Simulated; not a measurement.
# Se4CrNb2, PBE: a self-consistent calculation at fixed positions

Program: an electronic-structure code (development build), plane waves with its own PAW datasets. The cell is strained, with displaced atoms. It was generated, and needn't be a real material.

## Input

Lengths are in Å, energies in eV and positions fractional. Keys for the starting density, mixing and convergence are left out.

```yaml
crystal:
  lattice:
    - [0.05123, 3.401394, -0.004688]
    - [3.823137, -1.649609, 5.42488]
    - [3.047524, 0.052152, -5.49686]
  atoms:
    - { symbol: Se, position: [0.623245, 0.269242, 0.982857] }
    - { symbol: Se, position: [0.378444, 0.742069, 0.024066] }
    - { symbol: Cr, position: [0.014604, 0.995579, 0.996797] }
    - { symbol: Se, position: [0.889607, 0.788948, 0.543112] }
    - { symbol: Se, position: [0.103437, 0.205132, 0.441548] }
    - { symbol: Nb, position: [0.256704, 0.507738, 0.300621] }
    - { symbol: Nb, position: [0.739397, 0.484521, 0.684477] }
kpoints:
  mp_grid: { grid: [6, 3, 3], shift: [0.5, 0.5, 0.5] }
magnetization:
  spin_polarized: false
scf:
  occupations: { method: fermi_dirac }
  lower_state_search: "off"
hamiltonian:
  pseudopotentials: { kind: paw }
  xc: pbe
basis:
  ecutwfc: 420
```

## Result

- Free energy: -34362.6814 eV per cell, -4908.9545 eV per atom (its zero depends on the PAW datasets)
- Energy extrapolated to zero smearing: -34362.5676 eV per cell
- Valence electrons: 104
- k-points at the start of the run: 27
- Spin: not polarised

Electrons near each atom are the smooth valence density's integral over a sphere (radii in Å: Se 1.40, Cr 1.40, Nb 1.40). The spheres may overlap, only waves up to 11 Å⁻¹ are summed, and the values aren't ionic charges.

| Atom | Electrons |
|---|---|
| Se 1 | 15.31 |
| Se 2 | 15.26 |
| Cr 3 | 13.54 |
| Se 4 | 15.32 |
| Se 5 | 15.34 |
| Nb 6 | 11.63 |
| Nb 7 | 11.55 |

Long-wave Fourier components of the smooth valence density, as its integral over the cell times exp(-iG·r), in electrons:

| h k l | d, Å | Re | Im |
|---|---|---|---|
| 0 1 0 | 5.994 | -4.07 | 0.05 |
| 0 0 1 | 5.665 | 5.87 | -2.01 |
| 0 1 -1 | 5.464 | 13.8 | -0.01 |
| 0 1 1 | 3.440 | 4.94 | 0.05 |
| 0 2 -1 | 3.306 | 7.15 | 1.21 |
| 1 0 0 | 3.293 | 10.5 | -0.46 |
| 1 -1 0 | 3.250 | 13.4 | -1.56 |
| 0 1 -2 | 3.139 | 5.08 | -0.31 |
| 1 -1 1 | 3.010 | -1.87 | -1.25 |
| 0 2 0 | 2.997 | -17.5 | 2.02 |
| 1 0 -1 | 2.970 | -3.27 | -1.40 |
| 0 0 2 | 2.833 | 36.6 | 0.20 |
| 1 0 1 | 2.738 | -37.8 | -2.21 |
| 0 2 -2 | 2.732 | -40.0 | 2.34 |

This state isn't known to be the ground state.
